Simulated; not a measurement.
# ErNa3Cl4, r2SCAN: a self-consistent calculation at fixed positions

Program: an electronic-structure code (development build), plane waves with its own PAW datasets. The cell is a crystal's, with a point defect. It was generated, and needn't be a real material.

## Input

Lengths are in Å, energies in eV and positions fractional. Keys for the starting density, mixing and convergence are left out.

```yaml
crystal:
  lattice:
    - [-2.821338, 5.510509, 2.596583]
    - [2.874764, -2.945788, 5.62766]
    - [3.019951, 2.901844, -0.094565]
  atoms:
    - { symbol: Er, position: [0.00145, 0.979293, 0.018209] }
    - { symbol: Na, position: [0.989519, 0.507781, 0.451654] }
    - { symbol: Na, position: [0.509572, 0.77074, 0.749465] }
    - { symbol: Na, position: [0.506858, 0.222765, 0.263886] }
    - { symbol: Cl, position: [0.267124, 0.381471, 0.896968] }
    - { symbol: Cl, position: [0.235026, 0.858911, 0.409203] }
    - { symbol: Cl, position: [0.755679, 0.13908, 0.63132] }
    - { symbol: Cl, position: [0.739942, 0.600287, 0.150327] }
kpoints:
  mp_grid: { grid: [3, 3, 5], shift: [0.5, 0.5, 0.5] }
magnetization:
  spin_polarized: false
scf:
  occupations: { method: cold, width: 0.0143 }
  lower_state_search: standard
hamiltonian:
  pseudopotentials: { kind: paw }
  xc: r2scan
basis:
  ecutwfc: 500
```

## Result

- Free energy: -20911.0906 eV per cell, -2613.8863 eV per atom (its zero depends on the PAW datasets)
- Energy extrapolated to zero smearing: -20911.0908 eV per cell
- Valence electrons: 77
- k-points at the start of the run: 23
- Spin: not polarised

Electrons near each atom are the smooth valence density's integral over a sphere (radii in Å: Er 1.40, Na 1.40, Cl 1.28). The spheres may overlap, only waves up to 11 Å⁻¹ are summed, and the values aren't ionic charges.

| Atom | Electrons |
|---|---|
| Er 1 | 20.08 |
| Na 2 | 8.32 |
| Na 3 | 8.25 |
| Na 4 | 8.27 |
| Cl 5 | 6.23 |
| Cl 6 | 6.29 |
| Cl 7 | 6.27 |
| Cl 8 | 6.27 |

Long-wave Fourier components of the smooth valence density, as its integral over the cell times exp(-iG·r), in electrons:

| h k l | d, Å | Re | Im |
|---|---|---|---|
| 0 1 0 | 6.814 | 12.2 | 2.52 |
| 1 0 0 | 6.341 | 11.2 | 1.25 |
| 1 -1 0 | 5.226 | 8.17 | -4.15 |
| 1 1 0 | 4.218 | 9.90 | 2.20 |
| 0 0 1 | 4.045 | 8.72 | -4.19 |
| 1 0 1 | 3.901 | 10.1 | -5.22 |
| 0 1 1 | 3.544 | 8.24 | 2.40 |
| 1 -1 1 | 3.524 | 9.06 | 0.35 |
| 0 1 -1 | 3.416 | 19.3 | -0.54 |
| 0 2 0 | 3.407 | 9.02 | 3.07 |
| 1 -2 0 | 3.307 | 19.0 | -3.31 |
| 1 1 1 | 3.261 | 20.0 | 2.89 |
| 2 0 0 | 3.171 | 20.4 | -0.88 |
| 2 -1 0 | 3.140 | 9.49 | -4.48 |

This state isn't known to be the ground state.
